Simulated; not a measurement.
# O8Ga2P2, r2SCAN: a self-consistent calculation at fixed positions

Program: an electronic-structure code (development build), plane waves with its own PAW datasets. The cell is a crystal's, with a point defect. It was generated, and needn't be a real material.

## Input

Lengths are in Å, energies in eV and positions fractional. Keys for the starting density, mixing and convergence are left out.

```yaml
crystal:
  lattice:
    - [3.435553, 3.323393, 0.078035]
    - [3.551782, -3.440043, 0.001427]
    - [-0.078209, -0.075673, -7.088465]
  atoms:
    - { symbol: O, position: [0.242924, 0.196275, 0.80435] }
    - { symbol: O, position: [0.792428, 0.824375, 0.335898] }
    - { symbol: O, position: [0.172951, 0.223112, 0.176054] }
    - { symbol: O, position: [0.801022, 0.781877, 0.699036] }
    - { symbol: O, position: [0.633226, 0.288224, 0.038484] }
    - { symbol: O, position: [0.383881, 0.723568, 0.536157] }
    - { symbol: O, position: [0.270615, 0.634157, 0.957894] }
    - { symbol: O, position: [0.764531, 0.411428, 0.461885] }
    - { symbol: Ga, position: [0.192781, 0.811211, 0.726675] }
    - { symbol: P, position: [0.835276, 0.152635, 0.238385] }
    - { symbol: Ga, position: [0.323497, 0.300224, 0.986008] }
    - { symbol: P, position: [0.667197, 0.67371, 0.493073] }
kpoints:
  mp_grid: { grid: [4, 4, 3], shift: [0.5, 0.0, 0.5] }
magnetization:
  spin_polarized: false
scf:
  occupations: { method: methfessel_paxton, width: 0.0127 }
  lower_state_search: "off"
hamiltonian:
  pseudopotentials: { kind: paw }
  xc: r2scan
basis:
  ecutwfc: 500
```

## Result

- Free energy: -13637.1456 eV per cell, -1136.4288 eV per atom (its zero depends on the PAW datasets)
- Energy extrapolated to zero smearing: -13637.1456 eV per cell
- Valence electrons: 84
- k-points at the start of the run: 24
- Spin: not polarised

Electrons near each atom are the smooth valence density's integral over a sphere (radii in Å: O 0.95, Ga 1.40, P 1.39). The spheres may overlap, only waves up to 11 Å⁻¹ are summed, and the values aren't ionic charges.

| Atom | Electrons |
|---|---|
| O 1 | 6.07 |
| O 2 | 5.98 |
| O 3 | 5.89 |
| O 4 | 5.80 |
| O 5 | 5.90 |
| O 6 | 6.19 |
| O 7 | 5.81 |
| O 8 | 6.04 |
| Ga 9 | 13.23 |
| P 10 | 5.37 |
| Ga 11 | 17.65 |
| P 12 | 11.02 |

Long-wave Fourier components of the smooth valence density, as the integral over the cell of the density times exp(-iG·r), in electrons:

| h k l | d, Å | Re | Im |
|---|---|---|---|
| 0 0 1 | 7.086 | 6.38 | 9.90 |
| 0 1 0 | 4.942 | -3.31 | 0.96 |
| 1 0 0 | 4.776 | -2.97 | -14.4 |
| 0 1 1 | 4.054 | -17.5 | -22.2 |
| 0 1 -1 | 4.053 | 12.6 | -26.9 |
| 1 0 -1 | 4.020 | -21.3 | -20.6 |
| 1 0 1 | 3.903 | 12.2 | -20.0 |
| 0 0 2 | 3.543 | 4.71 | -0.37 |
| 1 1 0 | 3.491 | 1.52 | 3.42 |
| 1 -1 0 | 3.380 | 10.8 | -5.64 |
| 1 1 -1 | 3.161 | -3.57 | 9.62 |
| 1 1 1 | 3.104 | -5.94 | 20.5 |
| 1 -1 -1 | 3.078 | -0.16 | 3.44 |
| 1 -1 1 | 3.024 | 15.2 | -5.40 |

This state isn't known to be the ground state.
